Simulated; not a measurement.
# CoRuSi2La, PBEsol +U: a self-consistent calculation at fixed positions

Program: an electronic-structure code (development build), plane waves with its own PAW datasets. The cell is a crystal's, with a point defect. It was generated, and needn't be a real material.

## Input

Lengths are in Å, energies in eV and positions fractional. Keys for the starting density, mixing and convergence are left out.

```yaml
crystal:
  lattice:
    - [0.011442, 4.048691, 0.032636]
    - [4.036782, 0.011442, 0.015163]
    - [2.005949, 1.990973, -4.902854]
  atoms:
    - { symbol: Co, position: [0.750673, 0.231465, 0.51348], spin: 3, spin_axis: [-0.88207, -0.32402, 0.342] }
    - { symbol: Ru, position: [0.320981, 0.794328, 0.460594], spin: 2, spin_axis: [-0.89432, -0.36388, -0.26034] }
    - { symbol: Si, position: [0.392001, 0.380218, 0.252882] }
    - { symbol: Si, position: [0.624086, 0.575915, 0.743465] }
    - { symbol: La, position: [0.974092, 0.051072, 0.01618] }
kpoints:
  mp_grid: { grid: [5, 5, 4], shift: [0.5, 0.0, 0.5] }
magnetization:
  noncollinear: true
  spin_orbit: false
scf:
  occupations: { method: fermi_dirac, width: 0.0465 }
hamiltonian:
  pseudopotentials: { kind: paw }
  xc: pbesol
  hubbard:
    projectors: all-electron-ortho-atomic
    sites: [{ species: Ru, l: d, u_eff: 0.51 }]
basis:
  ecutwfc: 420
```

## Result

- Free energy: -18316.1062 eV per cell, -3663.2212 eV per atom (its zero depends on the PAW datasets)
- Energy extrapolated to zero smearing: -18316.0948 eV per cell
- Valence electrons: 52
- k-points at the start of the run: 100
- Spin: spinor wavefunctions, with every site's spin moment under 0.01 μB

Electrons near each atom are the smooth valence density's integral over a sphere (radii in Å: Co 1.39, Ru 1.40, Si 1.40, La 1.40). The spheres may overlap, only waves up to 11 Å⁻¹ are summed, and the values aren't ionic charges.

| Atom | Electrons |
|---|---|
| Co 1 | 17.02 |
| Ru 2 | 15.63 |
| Si 3 | 4.08 |
| Si 4 | 3.92 |
| La 5 | 8.41 |

Eigenvalues of the Hubbard occupation matrices (spin and orbital together):

- Ru 2 4d: 0.67 0.67 0.74 0.74 0.76 0.76 0.80 0.80 0.81 0.81

Long-wave Fourier components of the smooth valence density, as its integral over the cell times exp(-iG·r), in electrons:

| h k l | d, Å | Re | Im |
|---|---|---|---|
| 0 0 1 | 4.926 | -20.7 | -2.71 |
| 1 0 0 | 3.766 | -2.11 | 4.63 |
| 0 1 0 | 3.745 | 7.23 | -5.00 |
| 0 1 1 | 3.726 | 2.38 | -0.16 |
| 1 0 1 | 3.724 | 4.30 | -2.16 |
| 1 1 1 | 2.866 | -15.2 | 3.23 |
| 1 -1 0 | 2.850 | -16.3 | 4.34 |
| 1 0 -1 | 2.571 | 9.93 | -4.47 |
| 0 1 -1 | 2.557 | -2.83 | 3.67 |
| 0 1 2 | 2.538 | 1.11 | -4.75 |
| 1 0 2 | 2.531 | 6.13 | 3.05 |
| 1 1 0 | 2.495 | 20.1 | -4.43 |
| 1 -1 -1 | 2.474 | 20.5 | -2.08 |
| 0 0 2 | 2.463 | 19.3 | 1.27 |

This state isn't known to be the ground state.
